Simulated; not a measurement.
# OsSe2, a composed functional: a self-consistent calculation at fixed positions

Program: an electronic-structure code (development build), plane waves with its own PAW datasets. The cell is a known structure type with other elements put in, at an estimated volume. It was generated, and needn't be a real material.

## Input

Lengths are in Å, energies in eV and positions fractional. Keys for the starting density, mixing and convergence are left out.

```yaml
crystal:
  lattice:
    - [1.861792, 3.224717, 0.0]
    - [-1.861792, 3.224717, 0.0]
    - [0.0, 0.0, 5.061918]
  atoms:
    - { symbol: Os, position: [0.0, 0.0, 0.0] }
    - { symbol: Se, position: [0.3333, 0.3334, 0.25] }
    - { symbol: Se, position: [0.6667, 0.6666, 0.75] }
kpoints:
  mp_grid: { grid: [6, 6, 4], shift: [0.0, 0.0, 0.0] }
magnetization:
  spin_polarized: false
scf:
  occupations: { method: gaussian, width: 0.132 }
  lower_state_search: "off"
hamiltonian:
  pseudopotentials: { kind: paw }
  xc:
    exchange: { pbe: { weight: 1.0, kappa: 0.954, mu: 0.2369 } }
    correlation: pbesol
basis:
  ecutwfc: 420
```

## Result

- Free energy: -22402.7061 eV per cell, -7467.5687 eV per atom (its zero depends on the PAW datasets)
- Energy extrapolated to zero smearing: -22402.6847 eV per cell
- Valence electrons: 48
- k-points at the start of the run: 47
- Spin: not polarised

Electrons near each atom are the smooth valence density's integral over a sphere (radii in Å: Os 1.40, Se 1.40). The spheres may overlap, only waves up to 11 Å⁻¹ are summed, and the values aren't ionic charges.

| Atom | Electrons |
|---|---|
| Os 1 | 14.98 |
| Se 2 | 15.20 |
| Se 3 | 15.20 |

Long-wave Fourier components of the smooth valence density, as the integral over the cell of the density times exp(-iG·r), in electrons:

| h k l | d, Å | Re | Im |
|---|---|---|---|
| 0 0 1 | 5.062 | 12.9 | 0.00 |
| 0 1 0 | 3.225 | -1.59 | 0.00 |
| 1 0 0 | 3.225 | -1.58 | 0.00 |
| 1 1 0 | 3.225 | -1.58 | 0.00 |
| 0 1 1 | 2.720 | -9.44 | 0.00 |
| 0 1 -1 | 2.720 | 25.7 | 0.00 |
| 1 0 1 | 2.720 | -9.45 | 0.00 |
| 1 0 -1 | 2.720 | 25.7 | 0.00 |
| 1 1 1 | 2.720 | 25.7 | 0.00 |
| 1 1 -1 | 2.720 | -9.45 | 0.00 |
| 0 0 2 | 2.531 | -11.8 | 0.00 |
| 0 1 2 | 1.991 | 12.8 | 0.00 |
| 0 1 -2 | 1.991 | 12.8 | 0.00 |
| 1 0 2 | 1.991 | 12.8 | 0.00 |

This state isn't known to be the ground state.
